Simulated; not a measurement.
# Na3SO4FSe, a composed functional: a self-consistent calculation at fixed positions

Program: an electronic-structure code (development build), plane waves with its own PAW datasets. The cell is a crystal's, with a point defect. It was generated, and needn't be a real material.

## Input

Lengths are in Å, energies in eV and positions fractional. Keys for the starting density, mixing and convergence are left out.

```yaml
crystal:
  lattice:
    - [5.28046, 0.013264, 0.000259]
    - [-0.15261, 5.283187, 0.005762]
    - [-0.166038, -0.165998, 5.267872]
  atoms:
    - { symbol: Na, position: [0.506848, 0.526042, 0.983121] }
    - { symbol: Na, position: [0.996919, 0.492981, 0.502421] }
    - { symbol: Na, position: [0.501382, 0.01381, 0.506277] }
    - { symbol: S, position: [0.511239, 0.495941, 0.499573] }
    - { symbol: O, position: [0.30773, 0.327702, 0.303213] }
    - { symbol: O, position: [0.656198, 0.649386, 0.31658] }
    - { symbol: O, position: [0.334084, 0.668409, 0.645077] }
    - { symbol: O, position: [0.655158, 0.297782, 0.675309] }
    - { symbol: F, position: [0.990535, 0.991548, 0.992438] }
    - { symbol: Se, position: [0.934222, 0.727258, 0.014977] }
kpoints:
  mp_grid: { grid: [4, 4, 4], shift: [0.5, 0.5, 0.0] }
magnetization:
  spin_polarized: false
scf:
  occupations: { method: fermi_dirac, width: 0.0409 }
  lower_state_search: "off"
hamiltonian:
  pseudopotentials: { kind: paw }
  xc:
    exchange: { pbe: { weight: 1.0, kappa: 1.095, mu: 0.1239 } }
    correlation: lyp
basis:
  ecutwfc: 420
```

## Result

- Free energy: -13766.8791 eV per cell, -1376.6879 eV per atom (its zero depends on the PAW datasets)
- Energy extrapolated to zero smearing: -13766.8791 eV per cell
- Valence electrons: 80
- k-points at the start of the run: 32
- Spin: not polarised

Electrons near each atom are the smooth valence density's integral over a sphere (radii in Å: Na 1.40, S 1.32, O 0.95, F 0.96, Se 1.40). The spheres may overlap, only waves up to 11 Å⁻¹ are summed, and the values aren't ionic charges.

| Atom | Electrons |
|---|---|
| Na 1 | 9.00 |
| Na 2 | 8.76 |
| Na 3 | 8.96 |
| S 4 | 8.69 |
| O 5 | 5.71 |
| O 6 | 5.97 |
| O 7 | 5.90 |
| O 8 | 5.81 |
| F 9 | 7.20 |
| Se 10 | 17.39 |

Long-wave Fourier components of the smooth valence density, as its integral over the cell times exp(-iG·r), in electrons:

| h k l | d, Å | Re | Im |
|---|---|---|---|
| 0 1 0 | 5.281 | -18.0 | 13.5 |
| 1 0 0 | 5.276 | -3.80 | 5.96 |
| 0 0 1 | 5.268 | -1.75 | -0.69 |
| 1 0 -1 | 3.790 | 18.4 | 7.81 |
| 0 1 -1 | 3.788 | 3.03 | 12.6 |
| 1 -1 0 | 3.784 | 9.43 | -10.9 |
| 1 1 0 | 3.683 | -0.33 | 10.2 |
| 0 1 1 | 3.674 | 5.49 | 15.3 |
| 1 0 1 | 3.669 | 16.7 | 3.75 |
| 1 1 -1 | 3.082 | 14.7 | -4.34 |
| 1 -1 -1 | 3.076 | 26.2 | 2.54 |
| 1 -1 1 | 3.071 | 24.8 | -22.5 |
| 1 1 1 | 2.958 | 13.3 | 20.8 |
| 0 2 0 | 2.641 | 6.51 | -7.00 |

This state isn't known to be the ground state.
